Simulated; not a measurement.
# Na4Mn4Cl12, a composed functional: a self-consistent calculation at fixed positions

Program: an electronic-structure code (development build), plane waves with its own PAW datasets. The cell is disordered. It was generated, and needn't be a real material.

## Input

Lengths are in Å, energies in eV and positions fractional. Keys for the starting density, mixing and convergence are left out.

```yaml
crystal:
  lattice:
    - [7.442262, -0.33822, 1.73779]
    - [-2.091229, 8.722633, 0.073792]
    - [-0.062595, -0.886217, 7.746243]
  atoms:
    - { symbol: Na, position: [0.656074, 0.675987, 0.536736] }
    - { symbol: Na, position: [0.015383, 0.880783, 0.748707] }
    - { symbol: Na, position: [0.353707, 0.026975, 0.264216] }
    - { symbol: Na, position: [0.041912, 0.250447, 0.441202] }
    - { symbol: Mn, position: [0.115287, 0.216878, 0.979012] }
    - { symbol: Mn, position: [0.316202, 0.723749, 0.870529] }
    - { symbol: Mn, position: [0.444031, 0.670501, 0.207978] }
    - { symbol: Mn, position: [0.472151, 0.026214, 0.6525] }
    - { symbol: Cl, position: [0.715992, 0.323424, 0.710813] }
    - { symbol: Cl, position: [0.009461, 0.459036, 0.840021] }
    - { symbol: Cl, position: [0.587742, 0.322596, 0.423842] }
    - { symbol: Cl, position: [0.90188, 0.420944, 0.196087] }
    - { symbol: Cl, position: [0.485679, 0.403387, 0.981045] }
    - { symbol: Cl, position: [0.065209, 0.7274, 0.366999] }
    - { symbol: Cl, position: [0.644026, 0.917748, 0.972394] }
    - { symbol: Cl, position: [0.348416, 0.400023, 0.694215] }
    - { symbol: Cl, position: [0.215581, 0.585582, 0.54763] }
    - { symbol: Cl, position: [0.941968, 0.681328, 0.068066] }
    - { symbol: Cl, position: [0.757939, 0.131083, 0.205759] }
    - { symbol: Cl, position: [0.966371, 0.954273, 0.20178] }
kpoints:
  mp_grid: { grid: [3, 2, 3], shift: [0.5, 0.5, 0.5] }
magnetization:
  spin_polarized: false
scf:
  occupations: { method: fermi_dirac }
  lower_state_search: "off"
hamiltonian:
  pseudopotentials: { kind: paw }
  xc: { exchange: b88, correlation: pbe }
total_charge: -1
basis:
  ecutwfc: 420
```

## Result

- Free energy: -34557.7907 eV per cell, -1727.8895 eV per atom (its zero depends on the PAW datasets)
- Energy extrapolated to zero smearing: -34556.9446 eV per cell
- Valence electrons: 181
- k-points at the start of the run: 9
- Spin: not polarised

Electrons near each atom are the smooth valence density's integral over a sphere (radii in Å: Na 1.40, Mn 1.40, Cl 1.28). The spheres may overlap, only waves up to 11 Å⁻¹ are summed, and the values aren't ionic charges.

| Atom | Electrons |
|---|---|
| Na 1 | 8.13 |
| Na 2 | 8.17 |
| Na 3 | 8.16 |
| Na 4 | 8.13 |
| Mn 5 | 13.73 |
| Mn 6 | 13.77 |
| Mn 7 | 13.73 |
| Mn 8 | 13.74 |
| Cl 9 | 6.17 |
| Cl 10 | 6.16 |
| Cl 11 | 6.16 |
| Cl 12 | 6.17 |
| Cl 13 | 6.12 |
| Cl 14 | 6.19 |
| Cl 15 | 6.14 |
| Cl 16 | 6.17 |
| Cl 17 | 6.16 |
| Cl 18 | 6.16 |
| Cl 19 | 6.20 |
| Cl 20 | 6.19 |

Long-wave Fourier components of the smooth valence density, as its integral over the cell times exp(-iG·r), in electrons:

| h k l | d, Å | Re | Im |
|---|---|---|---|
| 0 1 0 | 8.634 | -2.75 | 5.65 |
| 0 0 1 | 7.594 | 10.2 | 1.67 |
| 1 0 0 | 7.215 | -5.12 | -18.7 |
| 1 -1 0 | 6.389 | -12.6 | 13.2 |
| 1 0 1 | 5.863 | 21.7 | -14.5 |
| 0 1 -1 | 5.829 | -0.78 | 4.81 |
| 0 1 1 | 5.583 | 2.11 | 1.89 |
| 1 -1 1 | 5.500 | 10.5 | 8.22 |
| 1 1 0 | 4.954 | 7.30 | -10.6 |
| 1 0 -1 | 4.766 | 0.91 | -1.49 |
| 1 -1 -1 | 4.444 | 1.81 | 20.6 |
| 1 1 1 | 4.387 | -6.86 | -11.8 |
| 0 2 0 | 4.317 | -17.1 | -7.08 |
| 1 -2 0 | 4.203 | -0.85 | -4.80 |

This state isn't known to be the ground state.
